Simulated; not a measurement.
# As2Fe2F6, a composed functional: a self-consistent calculation at fixed positions

Program: an electronic-structure code (development build), plane waves with its own PAW datasets. The cell is a known structure type with other elements put in, then strained and with its atoms displaced. It was generated, and needn't be a real material.

## Input

Lengths are in Å, energies in eV and positions fractional. Keys for the starting density, mixing and convergence are left out.

```yaml
crystal:
  lattice:
    - [5.493932, -0.018183, 0.013642]
    - [-2.762713, 4.781824, -0.010696]
    - [-2.74091, 1.596297, 4.484025]
  atoms:
    - { symbol: As, position: [0.005765, 0.008048, 0.002938] }
    - { symbol: As, position: [0.497066, 0.485671, 0.505218] }
    - { symbol: Fe, position: [0.224236, 0.781982, 0.667589] }
    - { symbol: Fe, position: [0.726419, 0.272354, 0.170882] }
    - { symbol: F, position: [0.407772, 0.074451, 0.873846] }
    - { symbol: F, position: [0.921546, 0.469748, 0.847575] }
    - { symbol: F, position: [0.518878, 0.599969, 0.866196] }
    - { symbol: F, position: [0.431788, 0.093141, 0.364673] }
    - { symbol: F, position: [0.033027, 0.568661, 0.360509] }
    - { symbol: F, position: [0.90367, 0.974717, 0.363999] }
kpoints:
  mp_grid: { grid: [4, 4, 4], shift: [0.5, 0.5, 0.5] }
magnetization:
  spin_polarized: false
scf:
  occupations: { method: fermi_dirac }
  lower_state_search: "off"
hamiltonian:
  pseudopotentials: { kind: paw }
  xc: { exchange: { slater: 0.82, rpbe: 0.18 }, correlation: vwn5 }
basis:
  ecutwfc: 420
```

## Result

- Free energy: -23247.8746 eV per cell, -2324.7875 eV per atom (its zero depends on the PAW datasets)
- Energy extrapolated to zero smearing: -23247.6944 eV per cell
- Valence electrons: 104
- k-points at the start of the run: 32
- Spin: not polarised

Electrons near each atom are the smooth valence density's integral over a sphere (radii in Å: As 1.40, Fe 1.40, F 0.96). The spheres may overlap, only waves up to 11 Å⁻¹ are summed, and the values aren't ionic charges.

| Atom | Electrons |
|---|---|
| As 1 | 13.61 |
| As 2 | 13.63 |
| Fe 3 | 16.17 |
| Fe 4 | 16.20 |
| F 5 | 6.71 |
| F 6 | 6.70 |
| F 7 | 6.69 |
| F 8 | 6.71 |
| F 9 | 6.69 |
| F 10 | 6.71 |

Long-wave Fourier components of the smooth valence density, as its integral over the cell times exp(-iG·r), in electrons:

| h k l | d, Å | Re | Im |
|---|---|---|---|
| 0 1 0 | 4.501 | 0.91 | -1.99 |
| 1 -1 -1 | 4.494 | -0.38 | 0.88 |
| 0 0 1 | 4.492 | -0.32 | 0.04 |
| 1 0 0 | 4.483 | -0.18 | -0.68 |
| 1 -1 0 | 3.905 | -8.59 | -16.6 |
| 0 1 1 | 3.892 | -7.68 | -17.4 |
| 1 0 -1 | 3.875 | -8.41 | 17.0 |
| 1 -2 -1 | 2.761 | 29.4 | -2.03 |
| 0 1 -1 | 2.755 | 29.6 | -5.60 |
| 1 0 1 | 2.752 | 28.5 | 6.05 |
| 2 -1 -1 | 2.747 | 28.2 | -1.70 |
| 1 -1 -2 | 2.746 | 30.6 | -6.91 |
| 1 1 0 | 2.745 | 29.4 | -0.02 |
| 1 -2 0 | 2.357 | 9.50 | -7.49 |

This state isn't known to be the ground state.
